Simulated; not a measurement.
# RuSc, PBE: a self-consistent calculation at fixed positions

Program: an electronic-structure code (development build), plane waves with its own PAW datasets. The cell is a known structure type with other elements put in, then strained and with its atoms displaced. It was generated, and needn't be a real material.

## Input

Lengths are in Å, energies in eV and positions fractional. Keys for the starting density, mixing and convergence are left out.

```yaml
crystal:
  lattice:
    - [3.259704, 0.001753, -0.006586]
    - [0.001753, 3.264888, -0.008741]
    - [-0.006586, -0.008741, 3.307199]
  atoms:
    - { symbol: Ru, position: [0.015019, 0.024662, 0.003068] }
    - { symbol: Sc, position: [0.499351, 0.48682, 0.502575] }
kpoints:
  mp_grid: { grid: [6, 6, 5], shift: [0.0, 0.0, 0.0] }
magnetization:
  spin_polarized: false
scf:
  occupations: { method: fermi_dirac, width: 0.0255 }
  lower_state_search: "off"
hamiltonian:
  pseudopotentials: { kind: paw }
  xc: pbe
basis:
  ecutwfc: 420
```

## Result

- Free energy: -8015.4322 eV per cell, -4007.7161 eV per atom (its zero depends on the PAW datasets)
- Energy extrapolated to zero smearing: -8015.4292 eV per cell
- Valence electrons: 27
- k-points at the start of the run: 92
- Spin: not polarised

Electrons near each atom are the smooth valence density's integral over a sphere (radii in Å: Ru 1.40, Sc 1.40). The spheres may overlap, only waves up to 11 Å⁻¹ are summed, and the values aren't ionic charges.

| Atom | Electrons |
|---|---|
| Ru 1 | 15.08 |
| Sc 2 | 9.74 |

Long-wave Fourier components of the smooth valence density, as its integral over the cell times exp(-iG·r), in electrons:

| h k l | d, Å | Re | Im |
|---|---|---|---|
| 0 0 1 | 3.307 | 3.67 | -0.09 |
| 0 1 0 | 3.265 | 3.52 | -2.19 |
| 1 0 0 | 3.260 | 3.58 | -1.02 |
| 0 1 -1 | 2.330 | 12.1 | -0.50 |
| 1 0 -1 | 2.326 | 12.1 | -0.45 |
| 0 1 1 | 2.317 | 12.0 | -0.93 |
| 1 0 1 | 2.317 | 12.0 | -0.88 |
| 1 1 0 | 2.308 | 11.8 | -1.35 |
| 1 -1 0 | 2.305 | 12.0 | 0.05 |
| 1 1 -1 | 1.899 | 1.35 | -1.58 |
| 1 -1 1 | 1.892 | 1.47 | 0.57 |
| 1 -1 -1 | 1.891 | 1.44 | 0.65 |
| 1 1 1 | 1.887 | 1.27 | -1.63 |
| 0 0 2 | 1.654 | 6.89 | -0.25 |

This state isn't known to be the ground state.
